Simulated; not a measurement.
# Ti2GeTb2, PBE: a self-consistent calculation at fixed positions

Program: an electronic-structure code (development build), plane waves with its own PAW datasets. The cell is a crystal's, with a point defect. It was generated, and needn't be a real material.

## Input

Lengths are in Å, energies in eV and positions fractional. Keys for the starting density, mixing and convergence are left out.

```yaml
crystal:
  lattice:
    - [4.126568, -0.159899, -0.087244]
    - [-0.159899, 3.945992, 0.055418]
    - [-0.164919, 0.104759, 7.479946]
  atoms:
    - { symbol: Ti, position: [0.791114, 0.211999, 0.018482] }
    - { symbol: Ti, position: [0.268516, 0.761265, 0.002468] }
    - { symbol: Ge, position: [0.191401, 0.216286, 0.237322] }
    - { symbol: Tb, position: [0.253237, 0.269282, 0.654192] }
    - { symbol: Tb, position: [0.802269, 0.756659, 0.340876] }
kpoints:
  mp_grid: { grid: [5, 5, 3], shift: [0.5, 0.5, 0.0] }
magnetization:
  spin_polarized: false
scf:
  occupations: { method: fermi_dirac }
  lower_state_search: "off"
hamiltonian:
  pseudopotentials: { kind: paw }
  xc: pbe
basis:
  ecutwfc: 420
```

## Result

- Free energy: -29171.0372 eV per cell, -5834.2074 eV per atom (its zero depends on the PAW datasets)
- Energy extrapolated to zero smearing: -29170.1995 eV per cell
- Valence electrons: 76
- k-points at the start of the run: 38
- Spin: not polarised

Electrons near each atom are the smooth valence density's integral over a sphere (radii in Å: Ti 1.40, Ge 1.40, Tb 1.40). The spheres may overlap, only waves up to 11 Å⁻¹ are summed, and the values aren't ionic charges.

| Atom | Electrons |
|---|---|
| Ti 1 | 11.02 |
| Ti 2 | 10.90 |
| Ge 3 | 13.47 |
| Tb 4 | 16.85 |
| Tb 5 | 17.08 |

Long-wave Fourier components of the smooth valence density, as its integral over the cell times exp(-iG·r), in electrons:

| h k l | d, Å | Re | Im |
|---|---|---|---|
| 0 0 1 | 7.473 | 3.82 | -14.8 |
| 1 0 0 | 4.114 | 9.75 | -11.5 |
| 0 1 0 | 3.936 | 4.05 | -10.5 |
| 0 0 2 | 3.736 | -4.54 | -4.25 |
| 1 0 -1 | 3.669 | -13.0 | 7.73 |
| 1 0 1 | 3.542 | 11.4 | -8.16 |
| 0 1 1 | 3.520 | 13.7 | -4.47 |
| 0 1 -1 | 3.446 | -7.03 | 3.96 |
| 1 -1 0 | 2.962 | 18.7 | 3.20 |
| 1 0 -2 | 2.825 | 16.1 | 5.23 |
| 1 -1 -1 | 2.801 | -22.4 | 12.8 |
| 0 1 2 | 2.745 | -22.2 | 9.43 |
| 1 1 0 | 2.739 | -15.3 | -1.03 |
| 1 0 2 | 2.711 | -23.0 | 9.98 |

This state isn't known to be the ground state.
